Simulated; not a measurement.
# F4Ba4S4Cr2, PBE +U: a self-consistent calculation at fixed positions

Program: an electronic-structure code (development build), plane waves with its own PAW datasets. The cell is a known structure type with other elements put in, at an estimated volume. It was generated, and needn't be a real material.

## Input

Lengths are in Å, energies in eV and positions fractional. Keys for the starting density, mixing and convergence are left out.

```yaml
crystal:
  lattice:
    - [4.40343085, 4.40343085, 0.0]
    - [-4.40343085, 4.40343085, 0.0]
    - [2.20171593, 2.20171593, -7.47018622]
  atoms:
    - { symbol: F, position: [0.0, 0.75, 0.5], spin: 0.0 }
    - { symbol: F, position: [0.5, 0.25, 0.5], spin: 0.0 }
    - { symbol: F, position: [0.0, 0.25, 0.5], spin: 0.0 }
    - { symbol: F, position: [0.5, 0.75, 0.5], spin: 0.0 }
    - { symbol: Ba, position: [0.3652, 0.0, 0.2696], spin: 0.0 }
    - { symbol: Ba, position: [0.8652, 0.5, 0.2696], spin: 0.0 }
    - { symbol: Ba, position: [0.1348, 0.5, 0.7304], spin: 0.0 }
    - { symbol: Ba, position: [0.6348, 0.0, 0.7304], spin: 0.0 }
    - { symbol: S, position: [0.25, 0.25, 0.0], spin: 0.0 }
    - { symbol: S, position: [0.75, 0.75, 0.0], spin: 0.0 }
    - { symbol: S, position: [0.25, 0.75, 0.0], spin: 0.0 }
    - { symbol: S, position: [0.75, 0.25, 0.0], spin: 0.0 }
    - { symbol: Cr, position: [0.0, 0.0, 0.0], spin: 3.0 }
    - { symbol: Cr, position: [0.5, 0.5, 0.0], spin: 3.0 }
kpoints:
  mp_grid: { grid: [3, 3, 3], shift: [0.0, 0.0, 0.0] }
magnetization:
  spin_polarized: true
scf:
  occupations: { method: fermi_dirac }
hamiltonian:
  pseudopotentials: { kind: paw }
  xc: pbe
  hubbard:
    projectors: all-electron-ortho-atomic
    sites:
      - { species: Cr, l: d, u_eff: 4.67 }
      - { species: S, l: p, u_eff: 0.0 }
    v: [{ species: [Cr, S], l: [d, p], v: 0.45, r_cut: 2.642 }]
basis:
  ecutwfc: 420
```

## Result

- Free energy: -37410.0331 eV per cell, -2672.1452 eV per atom (its zero depends on the PAW datasets)
- Energy extrapolated to zero smearing: -37410.0322 eV per cell
- Valence electrons: 120
- k-points at the start of the run: 14 (the crystal's symmetry wasn't imposed)
- Spin: collinear
- Total spin moment of the cell: about 0.0 μB

Electrons near each atom are the smooth valence density's integral over a sphere (radii in Å: F 0.96, Ba 1.40, S 1.32, Cr 1.40). The spheres may overlap, only waves up to 11 Å⁻¹ are summed, and the values aren't ionic charges. The spin moments are the program's own, from other spheres that don't overlap.

| Atom | Electrons | Spin moment, μB |
|---|---|---|
| F 1 | 6.67 | 0.00 |
| F 2 | 6.67 | 0.00 |
| F 3 | 6.67 | 0.00 |
| F 4 | 6.67 | 0.00 |
| Ba 5 | 7.42 | 0.00 |
| Ba 6 | 7.42 | 0.00 |
| Ba 7 | 7.42 | 0.00 |
| Ba 8 | 7.42 | 0.00 |
| S 9 | 5.75 | 0.00 |
| S 10 | 5.75 | 0.00 |
| S 11 | 5.75 | 0.00 |
| S 12 | 5.75 | 0.00 |
| Cr 13 | 13.85 | -3.08 |
| Cr 14 | 13.85 | 3.08 |

Long-wave Fourier components of the smooth valence density, as its integral over the cell times exp(-iG·r), in electrons:

| h k l | d, Å | Re | Im |
|---|---|---|---|
| 0 0 1 | 7.470 | 15.9 | 0.00 |
| 1 1 1 | 4.224 | 7.33 | 0.00 |
| 1 -1 1 | 4.224 | 7.33 | 0.00 |
| 1 1 0 | 4.224 | 7.33 | 0.00 |
| 1 -1 0 | 4.224 | 7.33 | 0.00 |
| 0 0 2 | 3.735 | 41.9 | 0.00 |
| 1 1 2 | 3.299 | 33.3 | 0.00 |
| 1 -1 2 | 3.299 | 33.3 | 0.00 |
| 1 1 -1 | 3.299 | 33.3 | 0.00 |
| 1 -1 -1 | 3.299 | 33.3 | 0.00 |
| 0 2 0 | 3.114 | -0.41 | 0.00 |
| 2 0 1 | 3.114 | -0.41 | 0.00 |
| 2 0 2 | 2.874 | 28.3 | 0.00 |
| 0 2 1 | 2.874 | 28.3 | 0.00 |

This state isn't known to be the ground state.
